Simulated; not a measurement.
# BaTbS2, a composed functional: a self-consistent calculation at fixed positions

Program: an electronic-structure code (development build), plane waves with its own PAW datasets. The cell is a known structure type with other elements put in, then strained and with its atoms displaced. It was generated, and needn't be a real material.

## Input

Lengths are in Å, energies in eV and positions fractional. Keys for the starting density, mixing and convergence are left out.

```yaml
crystal:
  lattice:
    - [4.019466, -0.057359, -0.026722]
    - [-2.059407, 3.548971, 0.049832]
    - [-2.074395, 1.277923, 7.527447]
  atoms:
    - { symbol: Ba, position: [0.93368, 0.955119, 0.978768] }
    - { symbol: Tb, position: [0.423421, 0.474246, 0.495197] }
    - { symbol: S, position: [0.240641, 0.744511, 0.716939] }
    - { symbol: S, position: [0.733407, 0.257436, 0.301099] }
kpoints:
  mp_grid: { grid: [5, 5, 3], shift: [0.5, 0.0, 0.5] }
magnetization:
  spin_polarized: false
scf:
  occupations: { method: fermi_dirac }
  lower_state_search: "off"
hamiltonian:
  pseudopotentials: { kind: paw }
  xc: { exchange: rpbe, correlation: none }
basis:
  ecutwfc: 420
```

## Result

- Free energy: -17508.1316 eV per cell, -4377.0329 eV per atom (its zero depends on the PAW datasets)
- Energy extrapolated to zero smearing: -17507.9650 eV per cell
- Valence electrons: 41
- k-points at the start of the run: 38
- Spin: not polarised

Electrons near each atom are the smooth valence density's integral over a sphere (radii in Å: Ba 1.40, Tb 1.40, S 1.32). The spheres may overlap, only waves up to 11 Å⁻¹ are summed, and the values aren't ionic charges.

| Atom | Electrons |
|---|---|
| Ba 1 | 7.43 |
| Tb 2 | 16.89 |
| S 3 | 5.48 |
| S 4 | 5.46 |

Long-wave Fourier components of the smooth valence density, as its integral over the cell times exp(-iG·r), in electrons:

| h k l | d, Å | Re | Im |
|---|---|---|---|
| 0 0 1 | 7.500 | -12.0 | 0.71 |
| 0 0 2 | 3.750 | 11.6 | 2.84 |
| 1 -1 -1 | 3.501 | -5.80 | -3.37 |
| 0 1 0 | 3.466 | -8.83 | -0.86 |
| 1 0 0 | 3.408 | -7.56 | -4.20 |
| 0 1 1 | 3.378 | 10.0 | 4.51 |
| 1 -1 0 | 3.350 | 9.63 | 3.96 |
| 1 0 -1 | 3.297 | 9.10 | 5.75 |
| 1 -1 -2 | 3.021 | 19.3 | 3.50 |
| 0 1 -1 | 2.956 | 20.0 | 2.30 |
| 1 0 1 | 2.938 | 18.0 | 7.41 |
| 0 1 2 | 2.800 | -5.71 | -1.19 |
| 1 -1 1 | 2.750 | -6.58 | -2.97 |
| 1 0 -2 | 2.738 | -4.78 | -3.57 |

This state isn't known to be the ground state.
